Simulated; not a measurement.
# Mg3Gd3Ga3, PBE: a self-consistent calculation at fixed positions

Program: an electronic-structure code (development build), plane waves with its own PAW datasets. The cell is a known structure type with other elements put in, at an estimated volume. It was generated, and needn't be a real material.

## Input

Lengths are in Å, energies in eV and positions fractional. Keys for the starting density, mixing and convergence are left out.

```yaml
crystal:
  lattice:
    - [3.69043995, 6.39202647, 0.0]
    - [-3.69043995, 6.39202647, 0.0]
    - [0.0, 0.0, 4.49838128]
  atoms:
    - { symbol: Mg, position: [0.2433, 0.7567, 0.5], spin: 0.0 }
    - { symbol: Mg, position: [0.7567, 0.0, 0.5], spin: 0.0 }
    - { symbol: Mg, position: [0.0, 0.2433, 0.5], spin: 0.0 }
    - { symbol: Gd, position: [0.57157, 0.42843, 0.0], spin: 7.0 }
    - { symbol: Gd, position: [0.42843, 0.0, 0.0], spin: -7.0 }
    - { symbol: Gd, position: [0.0, 0.57157, 0.0], spin: 7.0 }
    - { symbol: Ga, position: [0.6667, 0.6666, 0.5], spin: 0.0 }
    - { symbol: Ga, position: [0.3333, 0.3334, 0.5], spin: 0.0 }
    - { symbol: Ga, position: [0.0, 0.0, 0.0], spin: 0.0 }
kpoints:
  mp_grid: { grid: [3, 3, 4], shift: [0.0, 0.0, 0.5] }
magnetization:
  spin_polarized: true
scf:
  occupations: { method: fermi_dirac }
hamiltonian:
  pseudopotentials: { kind: paw }
  xc: pbe
basis:
  ecutwfc: 420
```

## Result

- Free energy: -45121.6895 eV per cell, -5013.5211 eV per atom (its zero depends on the PAW datasets)
- Energy extrapolated to zero smearing: -45121.6209 eV per cell
- Valence electrons: 123
- k-points at the start of the run: 8
- Spin: collinear
- Total spin moment of the cell: about 7.0 μB

Electrons near each atom are the smooth valence density's integral over a sphere (radii in Å: Mg 1.40, Gd 1.40, Ga 1.40). The spheres may overlap, only waves up to 11 Å⁻¹ are summed, and the values aren't ionic charges. The spin moments are the program's own, from other spheres that don't overlap.

| Atom | Electrons | Spin moment, μB |
|---|---|---|
| Mg 1 | 8.96 | 0.00 |
| Mg 2 | 8.96 | -0.01 |
| Mg 3 | 8.96 | 0.00 |
| Gd 4 | 15.69 | 6.99 |
| Gd 5 | 15.69 | -7.03 |
| Gd 6 | 15.69 | 6.99 |
| Ga 7 | 12.07 | -0.01 |
| Ga 8 | 12.07 | -0.01 |
| Ga 9 | 12.01 | -0.01 |

Long-wave Fourier components of the smooth valence density, as its integral over the cell times exp(-iG·r), in electrons:

| h k l | d, Å | Re | Im |
|---|---|---|---|
| 0 1 0 | 6.392 | -2.71 | 0.00 |
| 1 0 0 | 6.392 | -2.70 | 0.00 |
| 1 1 0 | 6.392 | -2.70 | 0.00 |
| 0 0 1 | 4.498 | 4.97 | 0.00 |
| 1 2 0 | 3.690 | 9.12 | -5.22 |
| 1 -1 0 | 3.690 | 9.12 | -5.22 |
| 2 1 0 | 3.690 | 9.13 | 5.23 |
| 0 1 1 | 3.679 | 2.13 | 0.00 |
| 0 1 -1 | 3.679 | 2.13 | 0.00 |
| 1 0 1 | 3.679 | 2.12 | 0.00 |
| 1 0 -1 | 3.679 | 2.12 | 0.00 |
| 1 1 1 | 3.679 | 2.12 | 0.00 |
| 1 1 -1 | 3.679 | 2.12 | 0.00 |
| 0 2 0 | 3.196 | 17.2 | 0.00 |

This state isn't known to be the ground state.
